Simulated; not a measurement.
# TiS2Li, B3LYP5: a self-consistent calculation at fixed positions

Program: an electronic-structure code (development build), plane waves with its own PAW datasets. The cell is a known structure type with other elements put in, at an estimated volume. It was generated, and needn't be a real material.

## Input

Lengths are in Å, energies in eV and positions fractional. Keys for the starting density, mixing and convergence are left out.

```yaml
crystal:
  lattice:
    - [1.72413165, 2.98628016, 0.0]
    - [-1.72413165, 2.98628016, 0.0]
    - [0.0, 0.0, 6.00652456]
  atoms:
    - { symbol: Ti, position: [0.0, 0.0, 0.0], spin: 1.0 }
    - { symbol: S, position: [0.3333, 0.3334, 0.2247], spin: 0.0 }
    - { symbol: S, position: [0.6667, 0.6666, 0.7753], spin: 0.0 }
    - { symbol: Li, position: [0.0, 0.0, 0.5], spin: 0.0 }
kpoints:
  mp_grid: { grid: [6, 6, 3], shift: [0, 0, 0] }
magnetization:
  spin_polarized: true
scf:
  occupations: { method: fermi_dirac }
hamiltonian:
  pseudopotentials: { kind: paw }
  xc: b3lyp5
basis:
  ecutwfc: 420
```

## Result

- Free energy: -4524.0331 eV per cell, -1131.0083 eV per atom (its zero depends on the PAW datasets)
- Energy extrapolated to zero smearing: -4524.0329 eV per cell
- Valence electrons: 27
- k-points at the start of the run: 34
- Spin: collinear
- Total spin moment of the cell: about 1.0 μB

Electrons near each atom are the smooth valence density's integral over a sphere (radii in Å: Ti 1.40, S 1.32, Li 1.40). The spheres may overlap, only waves up to 11 Å⁻¹ are summed, and the values aren't ionic charges. The spin moments are the program's own, from other spheres that don't overlap.

| Atom | Electrons | Spin moment, μB |
|---|---|---|
| Ti 1 | 11.20 | 0.73 |
| S 2 | 5.61 | 0.01 |
| S 3 | 5.61 | 0.01 |
| Li 4 | 2.78 | 0.01 |

Long-wave Fourier components of the smooth valence density, as its integral over the cell times exp(-iG·r), in electrons:

| h k l | d, Å | Re | Im |
|---|---|---|---|
| 0 0 1 | 6.006 | 9.33 | 0.00 |
| 0 0 2 | 3.003 | 3.89 | 0.00 |
| 0 1 0 | 2.986 | 6.44 | 0.00 |
| 1 0 0 | 2.986 | 6.44 | 0.00 |
| 1 1 0 | 2.986 | 6.44 | 0.00 |
| 0 1 1 | 2.674 | 0.82 | 0.00 |
| 0 1 -1 | 2.674 | 8.25 | 0.00 |
| 1 0 1 | 2.674 | 0.82 | 0.00 |
| 1 0 -1 | 2.674 | 8.25 | 0.00 |
| 1 1 1 | 2.674 | 8.25 | 0.00 |
| 1 1 -1 | 2.674 | 0.82 | 0.00 |
| 0 1 2 | 2.118 | 6.99 | 0.00 |
| 0 1 -2 | 2.118 | 8.29 | 0.00 |
| 1 0 2 | 2.118 | 6.99 | 0.00 |

This state isn't known to be the ground state. A hybrid can settle in a wrong state on a partly filled d or f shell, so these values are doubtful.
